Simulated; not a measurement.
# MgC2O2, r2SCAN: a self-consistent calculation at fixed positions

Program: an electronic-structure code (development build), plane waves with its own PAW datasets. The system is an isolated atom, molecule or cluster in a periodic box.

## Input

Lengths are in Å, energies in eV and positions fractional. Keys for the starting density, mixing and convergence are left out.

```yaml
crystal:
  lattice:
    - [13.01231, 0.0, 0.0]
    - [0.0, 13.01231, 0.0]
    - [0.0, 0.0, 13.01231]
  atoms:
    - { symbol: Mg, position: [0.5, 0.5, 0.5] }
    - { symbol: C, position: [0.636622571, 0.5, 0.594779248] }
    - { symbol: O, position: [0.709237766, 0.5, 0.645154625] }
    - { symbol: C, position: [0.363377429, 0.5, 0.594779248] }
    - { symbol: O, position: [0.290762234, 0.5, 0.645154625] }
kpoints:
  mp_grid: { grid: [1, 1, 1], shift: [0.0, 0.0, 0.0] }
magnetization:
  spin_polarized: false
scf:
  occupations: { method: fermi_dirac, width: 0.0145 }
  lower_state_search: "off"
hamiltonian:
  pseudopotentials: { kind: paw }
  xc: r2scan
basis:
  ecutwfc: 500
```

## Result

- Free energy: -3560.7122 eV per cell, -712.1424 eV per atom (its zero depends on the PAW datasets)
- Energy extrapolated to zero smearing: -3560.7122 eV per cell
- Valence electrons: 30
- k-points at the start of the run: 1
- Spin: not polarised

Electrons near each atom are the smooth valence density's integral over a sphere (radii in Å: Mg 1.40, C 1.06, O 0.95). The spheres may overlap, only waves up to 11 Å⁻¹ are summed, and the values aren't ionic charges.

| Atom | Electrons |
|---|---|
| Mg 1 | 8.91 |
| C 2 | 4.74 |
| O 3 | 5.98 |
| C 4 | 4.74 |
| O 5 | 5.98 |

Long-wave Fourier components of the smooth valence density, as its integral over the cell times exp(-iG·r), in electrons:

| h k l | d, Å | Re | Im |
|---|---|---|---|
| 0 0 1 | 13.012 | -23.2 | 13.5 |
| 0 1 0 | 13.012 | -29.3 | 0.00 |
| 1 0 0 | 13.012 | -17.6 | 0.00 |
| 0 1 1 | 9.201 | 22.7 | -13.3 |
| 0 1 -1 | 9.201 | 22.7 | 13.3 |
| 1 0 1 | 9.201 | 15.1 | -4.90 |
| 1 0 -1 | 9.201 | 15.1 | 4.90 |
| 1 1 0 | 9.201 | 17.2 | 0.00 |
| 1 -1 0 | 9.201 | 17.2 | 0.00 |
| 1 1 1 | 7.513 | -14.8 | 4.81 |
| 1 1 -1 | 7.513 | -14.8 | -4.81 |
| 1 -1 1 | 7.513 | -14.8 | 4.81 |
| 1 -1 -1 | 7.513 | -14.8 | -4.81 |
| 0 0 2 | 6.506 | 8.49 | -17.1 |

This state isn't known to be the ground state.
